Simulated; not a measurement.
# S2Sn, a composed functional: a self-consistent calculation at fixed positions

Program: an electronic-structure code (development build), plane waves with its own PAW datasets. The cell matches entry 7038082 of the Crystallography Open Database, at 1.043 times its volume per atom.

## Input

Lengths are in Å, energies in eV and positions fractional. Keys for the starting density, mixing and convergence are left out.

```yaml
crystal:
  lattice:
    - [3.61034634, 0.0, 0.0]
    - [-1.80517317, 3.12664815, 0.0]
    - [0.0, 0.0, 5.39143702]
  atoms:
    - { symbol: S, position: [0.6667, 0.3333, 0.2729] }
    - { symbol: S, position: [0.3333, 0.6667, 0.7271] }
    - { symbol: Sn, position: [0.0, 0.0, 0.0] }
kpoints:
  mp_grid: { grid: [6, 6, 4], shift: [0.0, 0.0, 0.5] }
magnetization:
  spin_polarized: false
scf:
  occupations: { method: methfessel_paxton, width: 0.0715 }
  lower_state_search: "off"
hamiltonian:
  pseudopotentials: { kind: paw }
  xc: { exchange: slater, correlation: pbe }
basis:
  ecutwfc: 420
```

## Result

- Free energy: -7529.9617 eV per cell, -2509.9872 eV per atom (its zero depends on the PAW datasets)
- Energy extrapolated to zero smearing: -7529.9617 eV per cell
- Valence electrons: 26
- k-points at the start of the run: 42
- Spin: not polarised

Electrons near each atom are the smooth valence density's integral over a sphere (radii in Å: S 1.32, Sn 1.40). The spheres may overlap, only waves up to 11 Å⁻¹ are summed, and the values aren't ionic charges.

| Atom | Electrons |
|---|---|
| S 1 | 5.25 |
| S 2 | 5.25 |
| Sn 3 | 12.36 |

Long-wave Fourier components of the smooth valence density, as its integral over the cell times exp(-iG·r), in electrons:

| h k l | d, Å | Re | Im |
|---|---|---|---|
| 0 0 1 | 5.391 | 10.1 | 0.00 |
| 1 -1 0 | 3.127 | 5.59 | 0.00 |
| 1 0 0 | 3.127 | 5.59 | 0.00 |
| 0 1 0 | 3.127 | 5.59 | 0.00 |
| 1 -1 1 | 2.705 | 4.00 | 0.00 |
| 1 -1 -1 | 2.705 | 11.2 | 0.00 |
| 1 0 1 | 2.705 | 11.2 | 0.00 |
| 1 0 -1 | 2.705 | 4.00 | 0.00 |
| 0 1 1 | 2.705 | 4.00 | 0.00 |
| 0 1 -1 | 2.705 | 11.2 | 0.00 |
| 0 0 2 | 2.696 | 3.38 | 0.00 |
| 1 -1 2 | 2.042 | 6.52 | 0.00 |
| 1 -1 -2 | 2.042 | 5.89 | 0.00 |
| 1 0 2 | 2.042 | 5.89 | 0.00 |

This state isn't known to be the ground state.
